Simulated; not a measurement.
# H2YCuO7Hf, r2SCAN +U: a self-consistent calculation at fixed positions

Program: an electronic-structure code (development build), plane waves with its own PAW datasets. The cell is a crystal's, with a point defect. It was generated, and needn't be a real material.

## Input

Lengths are in Å, energies in eV and positions fractional. Keys for the starting density, mixing and convergence are left out.

```yaml
crystal:
  lattice:
    - [5.844868, 0.014805, -0.00642]
    - [-2.191365, 5.403128, 0.043247]
    - [-0.255291, -2.042626, 4.493609]
  atoms:
    - { symbol: H, position: [0.046982, 0.614194, 0.357223] }
    - { symbol: H, position: [0.377989, 0.579143, 0.874786] }
    - { symbol: "Y", position: [0.76347, 0.102304, 0.706784] }
    - { symbol: Cu, position: [0.215773, 0.084163, 0.117599] }
    - { symbol: O, position: [0.919564, 0.850853, 0.598761] }
    - { symbol: O, position: [0.790523, 0.364772, 0.078871] }
    - { symbol: O, position: [0.382894, 0.782917, 0.65605] }
    - { symbol: O, position: [0.255439, 0.418601, 0.118429] }
    - { symbol: O, position: [0.034329, 0.406949, 0.591021] }
    - { symbol: O, position: [0.224186, 0.813653, 0.190805] }
    - { symbol: O, position: [0.488945, 0.363595, 0.629496] }
    - { symbol: Hf, position: [0.680137, 0.842353, 0.089994] }
kpoints:
  mp_grid: { grid: [4, 4, 4], shift: [0.5, 0.5, 0.0] }
magnetization:
  spin_polarized: false
scf:
  occupations: { method: fermi_dirac }
  lower_state_search: "off"
hamiltonian:
  pseudopotentials: { kind: paw }
  xc: r2scan
  hubbard:
    projectors: all-electron-ortho-atomic
    sites:
      - { species: Cu, l: d, u_eff: 4.04 }
      - { species: O, l: p, u_eff: 6.51 }
total_charge: -1
basis:
  ecutwfc: 500
```

## Result

- Free energy: -30186.5599 eV per cell, -2515.5467 eV per atom (its zero depends on the PAW datasets)
- Energy extrapolated to zero smearing: -30186.4923 eV per cell
- Valence electrons: 101
- k-points at the start of the run: 32
- Spin: not polarised

Electrons near each atom are the smooth valence density's integral over a sphere (radii in Å: H 0.66, Y 1.40, Cu 1.40, O 0.95, Hf 1.40). The spheres may overlap, only waves up to 11 Å⁻¹ are summed, and the values aren't ionic charges.

| Atom | Electrons |
|---|---|
| H 1 | 0.28 |
| H 2 | 0.54 |
| Y 3 | 9.88 |
| Cu 4 | 19.06 |
| O 5 | 5.72 |
| O 6 | 5.74 |
| O 7 | 5.53 |
| O 8 | 5.45 |
| O 9 | 5.42 |
| O 10 | 5.64 |
| O 11 | 5.36 |
| Hf 12 | 23.55 |

Eigenvalues of the Hubbard occupation matrices (for one spin):

- Cu 4 3d: 0.82 0.94 0.98 0.99 0.99
- O 5 2p: 0.73 0.87 0.89
- O 6 2p: 0.75 0.84 0.87
- O 7 2p: 0.70 0.75 0.93
- O 8 2p: 0.49 0.88 0.96
- O 9 2p: 0.43 0.92 0.95
- O 10 2p: 0.77 0.81 0.91
- O 11 2p: 0.40 0.95 0.96

Long-wave Fourier components of the smooth valence density, as its integral over the cell times exp(-iG·r), in electrons:

| h k l | d, Å | Re | Im |
|---|---|---|---|
| 1 0 0 | 5.294 | -2.02 | 2.33 |
| 0 1 0 | 4.941 | 21.5 | 6.57 |
| 1 -1 0 | 4.743 | 11.9 | 12.9 |
| 0 0 1 | 4.509 | 23.0 | -11.7 |
| 0 1 -1 | 4.318 | 8.97 | 13.8 |
| 1 0 -1 | 3.869 | 4.38 | 2.23 |
| 1 -1 1 | 3.647 | 6.58 | -6.76 |
| 1 0 1 | 3.117 | -15.1 | 0.18 |
| 1 1 -1 | 3.110 | -2.91 | -27.0 |
| 1 1 0 | 3.031 | -11.3 | -5.57 |
| 1 -1 -1 | 2.987 | 16.7 | 13.3 |
| 2 -1 0 | 2.895 | -24.8 | -8.92 |
| 0 1 1 | 2.810 | 17.3 | -5.40 |
| 1 -2 1 | 2.780 | 17.1 | -19.6 |

This state isn't known to be the ground state.
